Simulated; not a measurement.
# I2NC5H3, a composed functional: a self-consistent calculation at fixed positions

Program: an electronic-structure code (development build), plane waves with its own PAW datasets. The cell is disordered. It was generated, and needn't be a real material.

## Input

Lengths are in Å, energies in eV and positions fractional. Keys for the starting density, mixing and convergence are left out.

```yaml
crystal:
  lattice:
    - [5.433415, -0.823079, -0.415896]
    - [0.287472, 5.773399, 0.003766]
    - [-0.134066, 0.729549, 5.743836]
  atoms:
    - { symbol: I, position: [0.386652, 0.094213, 0.751377] }
    - { symbol: I, position: [0.829741, 0.895505, 0.463836] }
    - { symbol: "N", position: [0.175643, 0.519213, 0.825119] }
    - { symbol: C, position: [0.830114, 0.442207, 0.270755] }
    - { symbol: C, position: [0.239911, 0.611486, 0.417016] }
    - { symbol: C, position: [0.894866, 0.198672, 0.96858] }
    - { symbol: C, position: [0.498242, 0.681035, 0.091949] }
    - { symbol: H, position: [0.990783, 0.302622, 0.596834] }
    - { symbol: H, position: [0.473354, 0.294803, 0.325565] }
    - { symbol: C, position: [0.025587, 0.800083, 0.032832] }
    - { symbol: H, position: [0.175176, 0.337823, 0.204066] }
kpoints:
  mp_grid: { grid: [4, 3, 3], shift: [0.0, 0.0, 0.0] }
magnetization:
  spin_polarized: false
scf:
  occupations: { method: fermi_dirac, width: 0.048 }
  lower_state_search: "off"
hamiltonian:
  pseudopotentials: { kind: paw }
  xc: { exchange: { rpbe: 0.85, rpw86: 0.15 }, correlation: vwn5 }
basis:
  ecutwfc: 420
```

## Result

- Free energy: -16875.4653 eV per cell, -1534.1332 eV per atom (its zero depends on the PAW datasets)
- Energy extrapolated to zero smearing: -16875.4434 eV per cell
- Valence electrons: 62
- k-points at the start of the run: 19
- Spin: not polarised

Electrons near each atom are the smooth valence density's integral over a sphere (radii in Å: I 1.40, N 1.02, C 1.06, H 0.66). The spheres may overlap, only waves up to 11 Å⁻¹ are summed, and the values aren't ionic charges.

| Atom | Electrons |
|---|---|
| I 1 | 14.90 |
| I 2 | 14.91 |
| N 3 | 4.19 |
| C 4 | 2.99 |
| C 5 | 2.94 |
| C 6 | 2.95 |
| C 7 | 2.93 |
| H 8 | 0.46 |
| H 9 | 0.48 |
| C 10 | 2.95 |
| H 11 | 0.47 |

Long-wave Fourier components of the smooth valence density, as its integral over the cell times exp(-iG·r), in electrons:

| h k l | d, Å | Re | Im |
|---|---|---|---|
| 0 0 1 | 5.714 | -6.63 | 7.15 |
| 0 1 0 | 5.713 | 12.8 | 2.93 |
| 1 0 0 | 5.453 | 2.80 | -0.52 |
| 0 1 1 | 4.295 | 1.63 | 3.65 |
| 1 0 -1 | 4.170 | -16.8 | -0.66 |
| 1 -1 0 | 4.128 | 2.88 | -0.44 |
| 0 1 -1 | 3.826 | -17.2 | -14.6 |
| 1 1 0 | 3.784 | -9.95 | 12.0 |
| 1 0 1 | 3.752 | 10.0 | -16.8 |
| 1 -1 -1 | 3.639 | -17.6 | 3.20 |
| 1 1 1 | 3.159 | 3.34 | -22.0 |
| 1 1 -1 | 3.150 | 3.55 | 0.72 |
| 1 -1 1 | 3.114 | -0.25 | -8.01 |
| 0 0 2 | 2.857 | 0.14 | 6.99 |

This state isn't known to be the ground state.
